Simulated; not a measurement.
# Ba2Si2Zn2, a composed functional: a self-consistent calculation at fixed positions

Program: an electronic-structure code (development build), plane waves with its own PAW datasets. The cell is strained, with displaced atoms. It was generated, and needn't be a real material.

## Input

Lengths are in Å, energies in eV and positions fractional. Keys for the starting density, mixing and convergence are left out.

```yaml
crystal:
  lattice:
    - [2.180185, 3.744351, 0.000357]
    - [-2.143503, 3.723173, -0.002601]
    - [0.006529, -0.00286, 9.371854]
  atoms:
    - { symbol: Ba, position: [0.078266, 0.956099, 0.989477] }
    - { symbol: Ba, position: [0.954779, 0.027113, 0.513266] }
    - { symbol: Si, position: [0.313825, 0.381427, 0.252019] }
    - { symbol: Si, position: [0.610423, 0.686127, 0.729553] }
    - { symbol: Zn, position: [0.32082, 0.319907, 0.723247] }
    - { symbol: Zn, position: [0.634475, 0.715302, 0.250323] }
kpoints:
  mp_grid: { grid: [3, 3, 1], shift: [0, 0, 0] }
magnetization:
  spin_polarized: false
scf:
  occupations: { method: methfessel_paxton, width: 0.0431 }
hamiltonian:
  pseudopotentials: { kind: paw }
  xc: { preset: r2scan0, exx: 0.324 }
basis:
  ecutwfc: 500
```

## Result

The hybrid ran on the mesh above. Its free energy and density were then corrected to a 5×5×2 mesh, by adding the change that an r2SCAN run showed between the two meshes.

- Free energy: -19856.6551 eV per cell, -3309.4425 eV per atom (its zero depends on the PAW datasets)
- Valence electrons: 52
- k-points at the start of the run: 5
- Spin: not polarised

Electrons near each atom are the smooth valence density's integral over a sphere (radii in Å: Ba 1.40, Si 1.40, Zn 1.40). The spheres may overlap, only waves up to 11 Å⁻¹ are summed, and the values aren't ionic charges.

| Atom | Electrons |
|---|---|
| Ba 1 | 7.37 |
| Ba 2 | 7.43 |
| Si 3 | 3.31 |
| Si 4 | 3.42 |
| Zn 5 | 11.44 |
| Zn 6 | 11.36 |

Long-wave Fourier components of the smooth valence density, as the integral over the cell of the density times exp(-iG·r), in electrons:

| h k l | d, Å | Re | Im |
|---|---|---|---|
| 0 0 1 | 9.372 | -2.48 | 1.07 |
| 0 0 2 | 4.686 | -12.8 | -4.17 |
| 1 0 0 | 3.758 | -3.64 | -2.91 |
| 1 1 0 | 3.734 | -3.22 | -0.88 |
| 0 1 0 | 3.726 | 1.16 | 1.65 |
| 1 0 1 | 3.489 | 12.9 | 0.12 |
| 1 0 -1 | 3.487 | -11.9 | -4.16 |
| 1 1 -1 | 3.469 | 12.1 | -2.74 |
| 1 1 1 | 3.468 | -10.2 | -2.02 |
| 0 1 -1 | 3.464 | -13.7 | 3.72 |
| 0 1 1 | 3.460 | 15.0 | 2.41 |
| 0 0 3 | 3.124 | 4.70 | 2.78 |
| 1 0 2 | 2.933 | 14.1 | 1.77 |
| 1 0 -2 | 2.930 | 18.0 | -0.64 |

This state isn't known to be the ground state.
